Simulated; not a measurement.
# O8Cr2Bi2, a composed functional: a self-consistent calculation at fixed positions

Program: an electronic-structure code (development build), plane waves with its own PAW datasets. The cell is a known structure type with other elements put in, at an estimated volume. It was generated, and needn't be a real material.

## Input

Lengths are in Å, energies in eV and positions fractional. Keys for the starting density, mixing and convergence are left out.

```yaml
crystal:
  lattice:
    - [5.1289919, 3.12574239, 0.0]
    - [5.1289919, -3.12574239, 0.0]
    - [0.17574469, 0.0, -5.05785363]
  atoms:
    - { symbol: O, position: [0.1249, 0.1249, 0.218] }
    - { symbol: O, position: [0.8751, 0.8751, 0.782] }
    - { symbol: Cr, position: [0.253, 0.253, 0.495] }
    - { symbol: Cr, position: [0.747, 0.747, 0.505] }
    - { symbol: O, position: [0.3786, 0.918, 0.7067] }
    - { symbol: O, position: [0.082, 0.6214, 0.2933] }
    - { symbol: O, position: [0.6214, 0.082, 0.2933] }
    - { symbol: O, position: [0.918, 0.3786, 0.7067] }
    - { symbol: O, position: [0.4104, 0.4104, 0.755] }
    - { symbol: O, position: [0.5896, 0.5896, 0.245] }
    - { symbol: Bi, position: [0.7737, 0.2263, 0.0] }
    - { symbol: Bi, position: [0.2263, 0.7737, 0.0] }
kpoints:
  mp_grid: { grid: [4, 4, 4], shift: [0.0, 0.0, 0.5] }
magnetization:
  spin_polarized: false
scf:
  occupations: { method: fermi_dirac }
  lower_state_search: "off"
hamiltonian:
  pseudopotentials: { kind: paw }
  xc:
    exchange: { pbe: { weight: 1.0, kappa: 0.786, mu: 0.2744 } }
    correlation: pbesol
basis:
  ecutwfc: 420
```

## Result

- Free energy: -36380.9570 eV per cell, -3031.7464 eV per atom (its zero depends on the PAW datasets)
- Energy extrapolated to zero smearing: -36380.7425 eV per cell
- Valence electrons: 106
- k-points at the start of the run: 20
- Spin: not polarised

Electrons near each atom are the smooth valence density's integral over a sphere (radii in Å: O 0.95, Cr 1.40, Bi 1.40). The spheres may overlap, only waves up to 11 Å⁻¹ are summed, and the values aren't ionic charges.

| Atom | Electrons |
|---|---|
| O 1 | 5.63 |
| O 2 | 5.63 |
| Cr 3 | 13.28 |
| Cr 4 | 13.28 |
| O 5 | 5.61 |
| O 6 | 5.61 |
| O 7 | 5.61 |
| O 8 | 5.61 |
| O 9 | 5.54 |
| O 10 | 5.54 |
| Bi 11 | 12.94 |
| Bi 12 | 12.94 |

Long-wave Fourier components of the smooth valence density, as its integral over the cell times exp(-iG·r), in electrons:

| h k l | d, Å | Re | Im |
|---|---|---|---|
| 0 1 0 | 5.337 | 3.09 | 0.00 |
| 1 0 0 | 5.337 | 3.09 | 0.00 |
| 1 1 0 | 5.126 | -2.14 | 0.00 |
| 0 0 1 | 5.058 | -3.96 | 0.00 |
| 0 1 1 | 3.705 | 3.66 | 0.00 |
| 1 0 1 | 3.705 | 3.66 | 0.00 |
| 1 1 1 | 3.664 | 40.1 | 0.00 |
| 0 1 -1 | 3.639 | 4.19 | 0.00 |
| 1 0 -1 | 3.639 | 4.19 | 0.00 |
| 1 1 -1 | 3.539 | 40.0 | 0.00 |
| 1 -1 0 | 3.126 | 3.84 | 0.00 |
| 1 2 0 | 2.998 | -4.00 | 0.00 |
| 2 1 0 | 2.998 | -4.00 | 0.00 |
| 0 2 0 | 2.669 | -21.9 | 0.00 |

This state isn't known to be the ground state.
